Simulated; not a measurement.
# Cl2Ba2H2, HSE06: a self-consistent calculation at fixed positions

Program: an electronic-structure code (development build), plane waves with its own PAW datasets. The cell matches entry 1534955 of the Crystallography Open Database, at 0.989 times its volume per atom.

## Input

Lengths are in Å, energies in eV and positions fractional. Keys for the starting density, mixing and convergence are left out.

```yaml
crystal:
  lattice:
    - [4.377769, 0.0, 0.0]
    - [0.0, 4.377769, 0.0]
    - [0.0, 0.0, 7.211264]
  atoms:
    - { symbol: Cl, position: [0.25, 0.25, 0.6526] }
    - { symbol: Cl, position: [0.75, 0.75, 0.3474] }
    - { symbol: Ba, position: [0.25, 0.25, 0.2091] }
    - { symbol: Ba, position: [0.75, 0.75, 0.7909] }
    - { symbol: H, position: [0.75, 0.25, 0.0] }
    - { symbol: H, position: [0.25, 0.75, 0.0] }
kpoints:
  mp_grid: { grid: [3, 3, 2], shift: [0, 0, 0] }
magnetization:
  spin_polarized: false
scf:
  occupations: { method: gaussian, width: 0.0287 }
hamiltonian:
  pseudopotentials: { kind: paw }
  xc: hse06
basis:
  ecutwfc: 420
```

## Result

The hybrid ran on the mesh above. Its free energy and density were then corrected to a 4×4×3 mesh, by adding the change that a PBE run showed between the two meshes.

- Free energy: -14110.9821 eV per cell, -2351.8304 eV per atom (its zero depends on the PAW datasets)
- Valence electrons: 36
- k-points at the start of the run: 6
- Spin: not polarised

Electrons near each atom are the smooth valence density's integral over a sphere (radii in Å: Cl 1.28, Ba 1.40, H 0.66). The spheres may overlap, only waves up to 11 Å⁻¹ are summed, and the values aren't ionic charges.

| Atom | Electrons |
|---|---|
| Cl 1 | 6.26 |
| Cl 2 | 6.26 |
| Ba 3 | 7.33 |
| Ba 4 | 7.33 |
| H 5 | 0.65 |
| H 6 | 0.65 |

Long-wave Fourier components of the smooth valence density, as its integral over the cell times exp(-iG·r), in electrons:

| h k l | d, Å | Re | Im |
|---|---|---|---|
| 0 0 1 | 7.211 | -1.07 | 0.00 |
| 0 1 1 | 3.742 | -1.76 | 0.00 |
| 0 1 -1 | 3.742 | 1.76 | 0.00 |
| 1 0 1 | 3.742 | -1.76 | 0.00 |
| 1 0 -1 | 3.742 | 1.76 | 0.00 |
| 0 0 2 | 3.606 | -9.05 | 0.00 |
| 1 1 0 | 3.096 | -13.0 | 0.00 |
| 1 -1 0 | 3.096 | 13.0 | 0.00 |
| 1 1 1 | 2.845 | 3.85 | 0.00 |
| 1 1 -1 | 2.845 | 3.85 | 0.00 |
| 1 -1 1 | 2.845 | -3.85 | 0.00 |
| 1 -1 -1 | 2.845 | -3.85 | 0.00 |
| 0 1 2 | 2.783 | -8.83 | 0.00 |
| 0 1 -2 | 2.783 | 8.83 | 0.00 |

This state isn't known to be the ground state.
